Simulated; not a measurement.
# Cu2Ga2Se4, a composed functional: a self-consistent calculation at fixed positions

Program: an electronic-structure code (development build), plane waves with its own PAW datasets. The cell is strained, with displaced atoms. It was generated, and needn't be a real material.

## Input

Lengths are in Å, energies in eV and positions fractional. Keys for the starting density, mixing and convergence are left out.

```yaml
crystal:
  lattice:
    - [0.018847, 5.569515, -0.016838]
    - [5.576534, 0.018847, -0.034219]
    - [2.831263, 2.810701, -5.460963]
  atoms:
    - { symbol: Cu, position: [0.973671, 0.992937, 0.009412] }
    - { symbol: Cu, position: [0.764826, 0.272079, 0.481029] }
    - { symbol: Ga, position: [0.500012, 0.499003, 0.996302] }
    - { symbol: Ga, position: [0.262053, 0.744852, 0.509186] }
    - { symbol: Se, position: [0.362211, 0.36674, 0.727155] }
    - { symbol: Se, position: [0.642392, 0.125526, 0.21331] }
    - { symbol: Se, position: [0.903301, 0.879337, 0.726835] }
    - { symbol: Se, position: [0.123738, 0.615988, 0.238252] }
kpoints:
  mp_grid: { grid: [2, 2, 2], shift: [0, 0, 0] }
magnetization:
  spin_polarized: false
scf:
  occupations: { method: fermi_dirac }
hamiltonian:
  pseudopotentials: { kind: paw }
  xc: { preset: r2scan0, exx: 0.241 }
basis:
  ecutwfc: 500
```

## Result

The hybrid ran on the mesh above. Its free energy and density were then corrected to a 4×4×4 mesh, by adding the change that an r2SCAN run showed between the two meshes.

- Free energy: -42750.8521 eV per cell, -5343.8565 eV per atom (its zero depends on the PAW datasets)
- Valence electrons: 128
- k-points at the start of the run: 8
- Spin: not polarised

Electrons near each atom are the smooth valence density's integral over a sphere (radii in Å: Cu 1.40, Ga 1.40, Se 1.40). The spheres may overlap, only waves up to 11 Å⁻¹ are summed, and the values aren't ionic charges.

| Atom | Electrons |
|---|---|
| Cu 1 | 18.92 |
| Cu 2 | 18.70 |
| Ga 3 | 12.07 |
| Ga 4 | 12.29 |
| Se 5 | 15.27 |
| Se 6 | 15.37 |
| Se 7 | 15.24 |
| Se 8 | 15.26 |

Long-wave Fourier components of the smooth valence density, as its integral over the cell times exp(-iG·r), in electrons:

| h k l | d, Å | Re | Im |
|---|---|---|---|
| 0 0 1 | 5.435 | 0.30 | -2.09 |
| 0 1 1 | 4.986 | 7.87 | 5.60 |
| 1 0 1 | 4.969 | 9.69 | -1.58 |
| 1 0 0 | 4.945 | 10.2 | 7.31 |
| 0 1 0 | 4.937 | 3.54 | -6.58 |
| 1 1 1 | 3.954 | 0.22 | 6.13 |
| 1 -1 0 | 3.927 | -0.13 | 2.68 |
| 1 1 2 | 3.217 | 60.6 | -43.1 |
| 1 -1 -1 | 3.190 | 38.6 | -43.2 |
| 1 1 0 | 3.178 | 49.2 | 44.2 |
| 1 -1 1 | 3.177 | 44.7 | 47.0 |
| 0 1 2 | 3.055 | 5.98 | -9.33 |
| 1 0 2 | 3.046 | 0.52 | 9.30 |
| 1 0 -1 | 3.029 | -1.62 | -0.99 |

This state isn't known to be the ground state.
